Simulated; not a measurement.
# Ba3Sn2I2O5, BLYP: a self-consistent calculation at fixed positions

Program: an electronic-structure code (development build), plane waves with its own PAW datasets. The cell is a known structure type with other elements put in, at an estimated volume. It was generated, and needn't be a real material.

## Input

Lengths are in Å, energies in eV and positions fractional. Keys for the starting density, mixing and convergence are left out.

```yaml
crystal:
  lattice:
    - [0.0, 4.420663, 0.0]
    - [4.420663, 0.0, 0.0]
    - [2.210332, 2.210332, -13.432183]
  atoms:
    - { symbol: Ba, position: [0.5, 0.5, 0.0] }
    - { symbol: Ba, position: [0.3448, 0.3448, 0.3104] }
    - { symbol: Ba, position: [0.6552, 0.6552, 0.6896] }
    - { symbol: Sn, position: [0.0794, 0.0794, 0.8412] }
    - { symbol: Sn, position: [0.9206, 0.9206, 0.1588] }
    - { symbol: I, position: [0.2048, 0.2048, 0.5904] }
    - { symbol: I, position: [0.7952, 0.7952, 0.4096] }
    - { symbol: O, position: [0.5896, 0.0896, 0.8208] }
    - { symbol: O, position: [0.0896, 0.5896, 0.8208] }
    - { symbol: O, position: [0.4104, 0.9104, 0.1792] }
    - { symbol: O, position: [0.9104, 0.4104, 0.1792] }
    - { symbol: O, position: [0.0, 0.0, 0.0] }
kpoints:
  mp_grid: { grid: [4, 4, 2], shift: [0.0, 0.0, 0.0] }
magnetization:
  spin_polarized: false
scf:
  occupations: { method: gaussian, width: 0.0543 }
  lower_state_search: "off"
hamiltonian:
  pseudopotentials: { kind: paw }
  xc: blyp
basis:
  ecutwfc: 420
```

## Result

- Free energy: -47904.9404 eV per cell, -3992.0784 eV per atom (its zero depends on the PAW datasets)
- Energy extrapolated to zero smearing: -47904.9365 eV per cell
- Valence electrons: 122
- k-points at the start of the run: 14
- Spin: not polarised

Electrons near each atom are the smooth valence density's integral over a sphere (radii in Å: Ba 1.40, Sn 1.40, I 1.40, O 0.95). The spheres may overlap, only waves up to 11 Å⁻¹ are summed, and the values aren't ionic charges.

| Atom | Electrons |
|---|---|
| Ba 1 | 7.29 |
| Ba 2 | 7.40 |
| Ba 3 | 7.40 |
| Sn 4 | 12.30 |
| Sn 5 | 12.30 |
| I 6 | 15.24 |
| I 7 | 15.24 |
| O 8 | 5.60 |
| O 9 | 5.60 |
| O 10 | 5.60 |
| O 11 | 5.60 |
| O 12 | 5.65 |

Long-wave Fourier components of the smooth valence density, as its integral over the cell times exp(-iG·r), in electrons:

| h k l | d, Å | Re | Im |
|---|---|---|---|
| 0 0 1 | 13.432 | 5.40 | 0.00 |
| 0 0 2 | 6.716 | -9.71 | 0.00 |
| 0 0 3 | 4.477 | -16.5 | 0.00 |
| 0 1 0 | 4.362 | 18.8 | 0.00 |
| 0 1 1 | 4.362 | 18.8 | 0.00 |
| 1 0 0 | 4.362 | 18.8 | 0.00 |
| 1 0 1 | 4.362 | 18.8 | 0.00 |
| 0 1 2 | 3.964 | -7.07 | 0.00 |
| 0 1 -1 | 3.964 | -7.07 | 0.00 |
| 1 0 2 | 3.964 | -7.07 | 0.00 |
| 1 0 -1 | 3.964 | -7.07 | 0.00 |
| 0 1 3 | 3.414 | 7.36 | 0.00 |
| 0 1 -2 | 3.414 | 7.36 | 0.00 |
| 1 0 3 | 3.414 | 7.36 | 0.00 |

This state isn't known to be the ground state.
